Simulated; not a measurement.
# O6Ba2Co2, a composed functional: a self-consistent calculation at fixed positions

Program: an electronic-structure code (development build), plane waves with its own PAW datasets. The cell matches entry 4124649 of the Crystallography Open Database, at 1.012 times its volume per atom.

## Input

Lengths are in Å, energies in eV and positions fractional. Keys for the starting density, mixing and convergence are left out.

```yaml
crystal:
  lattice:
    - [5.61273343, 0.0, 0.0]
    - [-2.80636672, 4.86076772, 0.0]
    - [0.0, 0.0, 4.83960199]
  atoms:
    - { symbol: O, position: [0.83333, 0.66666, 0.25] }
    - { symbol: O, position: [0.16667, 0.83333, 0.75] }
    - { symbol: O, position: [0.33334, 0.16667, 0.25] }
    - { symbol: O, position: [0.16667, 0.33334, 0.75] }
    - { symbol: O, position: [0.83333, 0.16667, 0.25] }
    - { symbol: O, position: [0.66666, 0.83333, 0.75] }
    - { symbol: Ba, position: [0.3333, 0.6667, 0.25] }
    - { symbol: Ba, position: [0.6666, 0.3333, 0.75] }
    - { symbol: Co, position: [0.0, 0.0, 0.0] }
    - { symbol: Co, position: [0.0, 0.0, 0.5] }
kpoints:
  mp_grid: { grid: [4, 4, 4], shift: [0.0, 0.0, 0.0] }
magnetization:
  spin_polarized: false
scf:
  occupations: { method: tetrahedron }
  lower_state_search: "off"
hamiltonian:
  pseudopotentials: { kind: paw }
  xc: { exchange: pbe, correlation: vwn5 }
basis:
  ecutwfc: 420
```

## Result

- Free energy: -25793.8649 eV per cell, -2579.3865 eV per atom (its zero depends on the PAW datasets)
- Valence electrons: 90
- k-points at the start of the run: 21
- Spin: not polarised

Electrons near each atom are the smooth valence density's integral over a sphere (radii in Å: O 0.95, Ba 1.40, Co 1.39). The spheres may overlap, only waves up to 11 Å⁻¹ are summed, and the values aren't ionic charges.

| Atom | Electrons |
|---|---|
| O 1 | 5.59 |
| O 2 | 5.59 |
| O 3 | 5.59 |
| O 4 | 5.59 |
| O 5 | 5.59 |
| O 6 | 5.59 |
| Ba 7 | 7.37 |
| Ba 8 | 7.37 |
| Co 9 | 17.15 |
| Co 10 | 17.15 |

Long-wave Fourier components of the smooth valence density, as its integral over the cell times exp(-iG·r), in electrons:

| h k l | d, Å | Re | Im |
|---|---|---|---|
| 1 0 0 | 4.861 | 28.6 | 0.00 |
| 1 -1 0 | 4.861 | 28.6 | 0.00 |
| 0 1 0 | 4.861 | 28.6 | 0.00 |
| 1 0 1 | 3.430 | 0.91 | 0.00 |
| 1 0 -1 | 3.430 | -0.91 | 0.00 |
| 1 -1 1 | 3.430 | -0.91 | 0.00 |
| 1 -1 -1 | 3.430 | 0.91 | 0.00 |
| 0 1 1 | 3.430 | -0.91 | 0.00 |
| 0 1 -1 | 3.430 | 0.91 | 0.00 |
| 2 -1 0 | 2.806 | 21.4 | 0.00 |
| 1 1 0 | 2.806 | 21.4 | 0.00 |
| 1 -2 0 | 2.806 | 21.4 | 0.00 |
| 2 0 0 | 2.430 | 8.59 | 0.00 |
| 2 -2 0 | 2.430 | 8.59 | 0.00 |

This state isn't known to be the ground state.
